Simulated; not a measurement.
# Al4O8H4, PBE: a self-consistent calculation at fixed positions

Program: an electronic-structure code (development build), plane waves with its own PAW datasets. The cell is strained, with displaced atoms. It was generated, and needn't be a real material.

## Input

Lengths are in Å, energies in eV and positions fractional. Keys for the starting density, mixing and convergence are left out.

```yaml
crystal:
  lattice:
    - [4.406254, -0.006306, 0.013898]
    - [-0.013499, 9.385741, 0.043883]
    - [0.008985, 0.013252, 2.853968]
  atoms:
    - { symbol: Al, position: [0.022303, 0.852387, 0.246008] }
    - { symbol: Al, position: [0.953796, 0.154192, 0.749612] }
    - { symbol: Al, position: [0.568093, 0.649215, 0.708491] }
    - { symbol: Al, position: [0.451309, 0.36296, 0.237057] }
    - { symbol: O, position: [0.728401, 0.204041, 0.256719] }
    - { symbol: O, position: [0.292239, 0.808793, 0.735448] }
    - { symbol: O, position: [0.200152, 0.304275, 0.736334] }
    - { symbol: O, position: [0.800755, 0.690995, 0.295847] }
    - { symbol: O, position: [0.196341, 0.051091, 0.237109] }
    - { symbol: O, position: [0.800948, 0.942772, 0.772082] }
    - { symbol: O, position: [0.696796, 0.439924, 0.737507] }
    - { symbol: O, position: [0.317406, 0.558837, 0.295738] }
    - { symbol: H, position: [0.409078, 0.10314, 0.241576] }
    - { symbol: H, position: [0.609014, 0.898452, 0.788161] }
    - { symbol: H, position: [0.951022, 0.39669, 0.703198] }
    - { symbol: H, position: [0.05211, 0.57763, 0.269316] }
kpoints:
  mp_grid: { grid: [4, 2, 6], shift: [0.0, 0.0, 0.5] }
magnetization:
  spin_polarized: false
scf:
  occupations: { method: fermi_dirac }
  lower_state_search: "off"
hamiltonian:
  pseudopotentials: { kind: paw }
  xc: pbe
basis:
  ecutwfc: 420
```

## Result

- Free energy: -6767.1363 eV per cell, -422.9460 eV per atom (its zero depends on the PAW datasets)
- Energy extrapolated to zero smearing: -6767.1363 eV per cell
- Valence electrons: 64
- k-points at the start of the run: 24
- Spin: not polarised

Electrons near each atom are the smooth valence density's integral over a sphere (radii in Å: Al 1.40, O 0.95, H 0.66). The spheres may overlap, only waves up to 11 Å⁻¹ are summed, and the values aren't ionic charges.

| Atom | Electrons |
|---|---|
| Al 1 | 3.89 |
| Al 2 | 4.06 |
| Al 3 | 4.32 |
| Al 4 | 3.76 |
| O 5 | 5.91 |
| O 6 | 5.84 |
| O 7 | 5.92 |
| O 8 | 5.98 |
| O 9 | 5.91 |
| O 10 | 6.04 |
| O 11 | 5.88 |
| O 12 | 5.88 |
| H 13 | 0.87 |
| H 14 | 1.15 |
| H 15 | 0.72 |
| H 16 | 0.68 |

Long-wave Fourier components of the smooth valence density, as its integral over the cell times exp(-iG·r), in electrons:

| h k l | d, Å | Re | Im |
|---|---|---|---|
| 0 1 0 | 9.385 | -0.40 | -0.10 |
| 0 2 0 | 4.693 | -1.00 | 1.03 |
| 1 0 0 | 4.406 | 0.95 | 0.65 |
| 1 -1 0 | 3.993 | 5.19 | 0.18 |
| 1 1 0 | 3.984 | 5.69 | -1.38 |
| 1 -2 0 | 3.217 | -0.67 | -0.41 |
| 1 2 0 | 3.208 | -1.31 | -0.83 |
| 0 3 0 | 3.128 | 0.90 | 1.51 |
| 0 0 1 | 2.854 | -3.03 | 0.26 |
| 0 1 1 | 2.737 | 2.93 | -0.98 |
| 0 1 -1 | 2.723 | 3.11 | -1.43 |
| 1 -3 0 | 2.554 | 6.52 | 0.25 |
| 1 3 0 | 2.547 | 5.18 | 0.41 |
| 0 2 1 | 2.449 | -19.6 | 1.08 |

This state isn't known to be the ground state.
